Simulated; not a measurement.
# SrN2C, PBE: a self-consistent calculation at fixed positions

Program: an electronic-structure code (development build), plane waves with its own PAW datasets. The cell is a slab in vacuum. It was generated, and needn't be a real material.

## Input

Lengths are in Å, energies in eV and positions fractional. Keys for the starting density, mixing and convergence are left out.

```yaml
crystal:
  lattice:
    - [3.889577, 0.0, 0.0]
    - [0.024449, -5.474174, 0.0]
    - [0.0, 0.0, 13.622741]
  atoms:
    - { symbol: Sr, position: [0.703279, 0.661861, 0.118291] }
    - { symbol: "N", position: [0.240121, 0.345307, 0.069566] }
    - { symbol: "N", position: [0.24577, 0.918904, 0.132437] }
    - { symbol: C, position: [0.252633, 0.129323, 0.119297] }
kpoints:
  mp_grid: { grid: [5, 4, 1], shift: [0.0, 0.5, 0.0] }
magnetization:
  spin_polarized: false
scf:
  occupations: { method: fermi_dirac }
  lower_state_search: "off"
hamiltonian:
  pseudopotentials: { kind: paw }
  xc: pbe
basis:
  ecutwfc: 420
```

## Result

- Free energy: -4564.2729 eV per cell, -1141.0682 eV per atom (its zero depends on the PAW datasets)
- Energy extrapolated to zero smearing: -4564.2729 eV per cell
- Valence electrons: 24
- k-points at the start of the run: 10
- Spin: not polarised

Electrons near each atom are the smooth valence density's integral over a sphere (radii in Å: Sr 1.40, N 1.02, C 1.06). The spheres may overlap, only waves up to 11 Å⁻¹ are summed, and the values aren't ionic charges.

| Atom | Electrons |
|---|---|
| Sr 1 | 8.10 |
| N 2 | 4.99 |
| N 3 | 5.51 |
| C 4 | 5.08 |

Long-wave Fourier components of the smooth valence density, as the integral over the cell of the density times exp(-iG·r), in electrons:

| h k l | d, Å | Re | Im |
|---|---|---|---|
| 0 0 1 | 13.623 | 17.7 | -14.8 |
| 0 0 2 | 6.811 | 3.63 | -20.2 |
| 0 1 0 | 5.474 | -0.27 | 2.24 |
| 0 1 1 | 5.079 | 1.70 | -0.04 |
| 0 1 -1 | 5.079 | -3.58 | 1.59 |
| 0 0 3 | 4.541 | -8.49 | -14.6 |
| 0 1 2 | 4.267 | 0.65 | -2.67 |
| 0 1 -2 | 4.267 | -5.02 | -1.90 |
| 1 0 0 | 3.889 | -1.38 | -5.46 |
| 1 0 1 | 3.740 | -3.82 | -3.36 |
| 1 0 -1 | 3.740 | 1.91 | -5.29 |
| 0 1 3 | 3.495 | -2.15 | -3.06 |
| 0 1 -3 | 3.495 | -2.99 | -5.43 |
| 0 0 4 | 3.406 | -12.3 | -4.25 |

This state isn't known to be the ground state.
